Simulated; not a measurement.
# H4Ca7N4, RPBE: a self-consistent calculation at fixed positions

Program: an electronic-structure code (development build), plane waves with its own PAW datasets. The cell is a crystal's, with a point defect. It was generated, and needn't be a real material.

## Input

Lengths are in Å, energies in eV and positions fractional. Keys for the starting density, mixing and convergence are left out.

```yaml
crystal:
  lattice:
    - [0.016928, 5.196693, 5.070291]
    - [5.23083, -0.109401, 5.19662]
    - [5.014777, 5.106968, 0.106652]
  atoms:
    - { symbol: H, position: [0.988757, 0.025097, 0.996677] }
    - { symbol: H, position: [0.482739, 0.025215, 0.999766] }
    - { symbol: H, position: [0.98427, 0.004654, 0.511525] }
    - { symbol: H, position: [0.050682, 0.462541, 0.979173] }
    - { symbol: Ca, position: [0.252457, 0.242177, 0.269036] }
    - { symbol: Ca, position: [0.26735, 0.740895, 0.742261] }
    - { symbol: Ca, position: [0.2713, 0.27245, 0.720213] }
    - { symbol: Ca, position: [0.750812, 0.268488, 0.761009] }
    - { symbol: Ca, position: [0.770287, 0.208701, 0.231618] }
    - { symbol: Ca, position: [0.780768, 0.741288, 0.736691] }
    - { symbol: Ca, position: [0.747194, 0.7308, 0.281017] }
    - { symbol: "N", position: [0.505354, 0.478868, 0.514157] }
    - { symbol: "N", position: [0.012692, 0.473967, 0.525938] }
    - { symbol: "N", position: [0.485714, 0.48922, 0.011731] }
    - { symbol: "N", position: [0.519234, 0.017881, 0.466726] }
kpoints:
  mp_grid: { grid: [3, 3, 3], shift: [0.0, 0.0, 0.0] }
magnetization:
  spin_polarized: false
scf:
  occupations: { method: tetrahedron }
  lower_state_search: "off"
hamiltonian:
  pseudopotentials: { kind: paw }
  xc: rpbe
basis:
  ecutwfc: 420
```

## Result

- Free energy: -14359.5580 eV per cell, -957.3039 eV per atom (its zero depends on the PAW datasets)
- Valence electrons: 94
- k-points at the start of the run: 14
- Spin: not polarised

Electrons near each atom are the smooth valence density's integral over a sphere (radii in Å: H 0.66, Ca 1.40, N 1.02). The spheres may overlap, only waves up to 11 Å⁻¹ are summed, and the values aren't ionic charges.

| Atom | Electrons |
|---|---|
| H 1 | 0.65 |
| H 2 | 0.62 |
| H 3 | 0.64 |
| H 4 | 0.64 |
| Ca 5 | 8.53 |
| Ca 6 | 8.45 |
| Ca 7 | 8.63 |
| Ca 8 | 8.56 |
| Ca 9 | 8.57 |
| Ca 10 | 8.42 |
| Ca 11 | 8.48 |
| N 12 | 4.59 |
| N 13 | 4.62 |
| N 14 | 4.53 |
| N 15 | 4.69 |

Long-wave Fourier components of the smooth valence density, as the integral over the cell of the density times exp(-iG·r), in electrons:

| h k l | d, Å | Re | Im |
|---|---|---|---|
| 0 1 0 | 6.101 | -9.09 | -10.9 |
| 1 1 1 | 5.933 | 11.4 | 8.05 |
| 1 0 0 | 5.901 | -7.48 | 7.71 |
| 0 0 1 | 5.766 | -11.3 | 8.25 |
| 1 0 1 | 5.204 | 7.88 | 1.59 |
| 0 1 1 | 5.107 | -7.02 | -6.69 |
| 1 1 0 | 5.076 | -7.42 | 3.50 |
| 1 -1 0 | 3.717 | 6.87 | 1.26 |
| 1 2 1 | 3.685 | -5.69 | -5.33 |
| 0 1 -1 | 3.638 | 6.76 | 4.76 |
| 2 1 1 | 3.629 | 6.59 | 0.12 |
| 1 1 2 | 3.577 | 6.91 | -3.34 |
| 1 0 -1 | 3.521 | -6.20 | -0.21 |
| 1 -1 1 | 3.175 | 3.56 | -5.41 |

This state isn't known to be the ground state.
